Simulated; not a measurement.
# Ga2Ge2Li2, r2SCAN: a self-consistent calculation at fixed positions

Program: an electronic-structure code (development build), plane waves with its own PAW datasets. The cell is strained, with displaced atoms. It was generated, and needn't be a real material.

## Input

Lengths are in Å, energies in eV and positions fractional. Keys for the starting density, mixing and convergence are left out.

```yaml
crystal:
  lattice:
    - [4.188011, 0.000337, -0.003855]
    - [-2.093713, 3.619029, 0.006235]
    - [-0.006263, 0.008082, 6.815093]
  atoms:
    - { symbol: Ga, position: [0.343184, 0.670653, 0.061457] }
    - { symbol: Ga, position: [0.66697, 0.357488, 0.554226] }
    - { symbol: Ge, position: [0.32372, 0.678766, 0.441105] }
    - { symbol: Ge, position: [0.65387, 0.345221, 0.941682] }
    - { symbol: Li, position: [0.989495, 0.986647, 0.258628] }
    - { symbol: Li, position: [0.004307, 0.012942, 0.763589] }
kpoints:
  mp_grid: { grid: [5, 5, 3], shift: [0.5, 0.0, 0.5] }
magnetization:
  spin_polarized: false
scf:
  occupations: { method: fermi_dirac }
  lower_state_search: "off"
hamiltonian:
  pseudopotentials: { kind: paw }
  xc: r2scan
basis:
  ecutwfc: 500
```

## Result

- Free energy: -16598.4994 eV per cell, -2766.4166 eV per atom (its zero depends on the PAW datasets)
- Energy extrapolated to zero smearing: -16598.4968 eV per cell
- Valence electrons: 60
- k-points at the start of the run: 38
- Spin: not polarised

Electrons near each atom are the smooth valence density's integral over a sphere (radii in Å: Ga 1.40, Ge 1.40, Li 1.40). The spheres may overlap, only waves up to 11 Å⁻¹ are summed, and the values aren't ionic charges.

| Atom | Electrons |
|---|---|
| Ga 1 | 12.24 |
| Ga 2 | 12.22 |
| Ge 3 | 13.19 |
| Ge 4 | 13.16 |
| Li 5 | 2.69 |
| Li 6 | 2.66 |

Long-wave Fourier components of the smooth valence density, as the integral over the cell of the density times exp(-iG·r), in electrons:

| h k l | d, Å | Re | Im |
|---|---|---|---|
| 0 0 1 | 6.815 | -0.09 | -0.55 |
| 1 0 0 | 3.625 | -17.4 | -0.36 |
| 1 -1 0 | 3.625 | -14.8 | -1.95 |
| 0 1 0 | 3.619 | -17.7 | 1.80 |
| 0 0 2 | 3.408 | 26.1 | 1.66 |
| 1 -1 -1 | 3.204 | -10.6 | -1.67 |
| 1 0 -1 | 3.201 | 10.3 | 1.21 |
| 1 0 1 | 3.200 | -13.2 | 1.14 |
| 0 1 1 | 3.200 | 12.4 | -2.42 |
| 1 -1 1 | 3.196 | 13.8 | 1.22 |
| 0 1 -1 | 3.193 | -12.0 | -0.94 |
| 1 -1 -2 | 2.486 | -15.4 | -1.09 |
| 0 1 2 | 2.484 | -15.7 | 1.25 |
| 1 0 -2 | 2.483 | -16.2 | -0.16 |

This state isn't known to be the ground state.
